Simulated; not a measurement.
# Cs4Y4Te12Zn4, r2SCAN: a self-consistent calculation at fixed positions

Program: an electronic-structure code (development build), plane waves with its own PAW datasets. The cell is a crystal's, with a point defect. It was generated, and needn't be a real material.

## Input

Lengths are in Å, energies in eV and positions fractional. Keys for the starting density, mixing and convergence are left out.

```yaml
crystal:
  lattice:
    - [8.468749, -0.040203, 0.020396]
    - [2.155479, -8.064339, 0.001641]
    - [-0.026993, -0.004805, -11.247104]
  atoms:
    - { symbol: Cs, position: [0.380489, 0.494028, 0.771774] }
    - { symbol: Cs, position: [0.887707, 0.534062, 0.77806] }
    - { symbol: Cs, position: [0.132075, 0.463814, 0.255845] }
    - { symbol: Cs, position: [0.627481, 0.467495, 0.234847] }
    - { symbol: "Y", position: [0.006701, 0.963636, 0.003378] }
    - { symbol: "Y", position: [0.469012, 0.01754, 0.9809] }
    - { symbol: "Y", position: [0.001573, 0.978599, 0.492561] }
    - { symbol: Te, position: [0.49695, 0.000547, 0.508708] }
    - { symbol: Zn, position: [0.221735, 0.091293, 0.767096] }
    - { symbol: Zn, position: [0.718784, 0.06809, 0.738008] }
    - { symbol: Zn, position: [0.301785, 0.920088, 0.262035] }
    - { symbol: Zn, position: [0.749148, 0.909773, 0.243555] }
    - { symbol: Te, position: [0.180371, 0.226479, 0.942226] }
    - { symbol: Te, position: [0.693707, 0.249271, 0.96061] }
    - { symbol: Te, position: [0.310779, 0.78706, 0.449813] }
    - { symbol: Te, position: [0.830846, 0.766132, 0.440044] }
    - { symbol: Te, position: [0.311494, 0.75058, 0.069404] }
    - { symbol: Te, position: [0.816066, 0.737751, 0.067349] }
    - { symbol: "Y", position: [0.194741, 0.255642, 0.565987] }
    - { symbol: Te, position: [0.724998, 0.230123, 0.552706] }
    - { symbol: Te, position: [0.038277, 0.908979, 0.747589] }
    - { symbol: Te, position: [0.542927, 0.872048, 0.720229] }
    - { symbol: Te, position: [0.473359, 0.104371, 0.260667] }
    - { symbol: Te, position: [0.970835, 0.114137, 0.234312] }
kpoints:
  mp_grid: { grid: [3, 3, 2], shift: [0.5, 0.5, 0.0] }
magnetization:
  spin_polarized: false
scf:
  occupations: { method: fermi_dirac }
  lower_state_search: "off"
hamiltonian:
  pseudopotentials: { kind: paw }
  xc: r2scan
basis:
  ecutwfc: 500
```

## Result

- Free energy: -135438.3717 eV per cell, -5643.2655 eV per atom (its zero depends on the PAW datasets)
- Energy extrapolated to zero smearing: -135438.2589 eV per cell
- Valence electrons: 320
- k-points at the start of the run: 10
- Spin: not polarised

Electrons near each atom are the smooth valence density's integral over a sphere (radii in Å: Cs 1.40, Y 1.40, Te 1.40, Zn 1.40). The spheres may overlap, only waves up to 11 Å⁻¹ are summed, and the values aren't ionic charges.

| Atom | Electrons |
|---|---|
| Cs 1 | 6.70 |
| Cs 2 | 6.71 |
| Cs 3 | 6.71 |
| Cs 4 | 6.71 |
| Y 5 | 8.96 |
| Y 6 | 8.90 |
| Y 7 | 9.16 |
| Te 8 | 14.30 |
| Zn 9 | 11.85 |
| Zn 10 | 11.38 |
| Zn 11 | 11.63 |
| Zn 12 | 11.52 |
| Te 13 | 14.50 |
| Te 14 | 14.21 |
| Te 15 | 14.37 |
| Te 16 | 14.36 |
| Te 17 | 14.34 |
| Te 18 | 14.32 |
| Y 19 | 8.97 |
| Te 20 | 14.27 |
| Te 21 | 14.39 |
| Te 22 | 14.32 |
| Te 23 | 14.38 |
| Te 24 | 14.28 |

Long-wave Fourier components of the smooth valence density, as its integral over the cell times exp(-iG·r), in electrons:

| h k l | d, Å | Re | Im |
|---|---|---|---|
| 0 0 1 | 11.247 | -0.27 | -3.93 |
| 1 0 0 | 8.171 | -4.23 | 3.28 |
| 0 1 0 | 8.054 | 106 | 5.88 |
| 1 1 0 | 6.681 | -4.78 | -3.20 |
| 1 0 -1 | 6.626 | 7.73 | -7.69 |
| 1 0 1 | 6.595 | 10.5 | -3.60 |
| 0 1 1 | 6.551 | 5.77 | -7.15 |
| 0 1 -1 | 6.545 | -34.6 | -9.91 |
| 1 1 -1 | 5.752 | 4.55 | -6.05 |
| 1 1 1 | 5.736 | 4.39 | -3.65 |
| 0 0 2 | 5.623 | -3.51 | -3.13 |
| 1 -1 0 | 5.104 | -9.27 | -4.53 |
| 1 -1 -1 | 4.654 | 17.2 | -11.2 |
| 1 0 -2 | 4.643 | -12.6 | -0.41 |

This state isn't known to be the ground state.
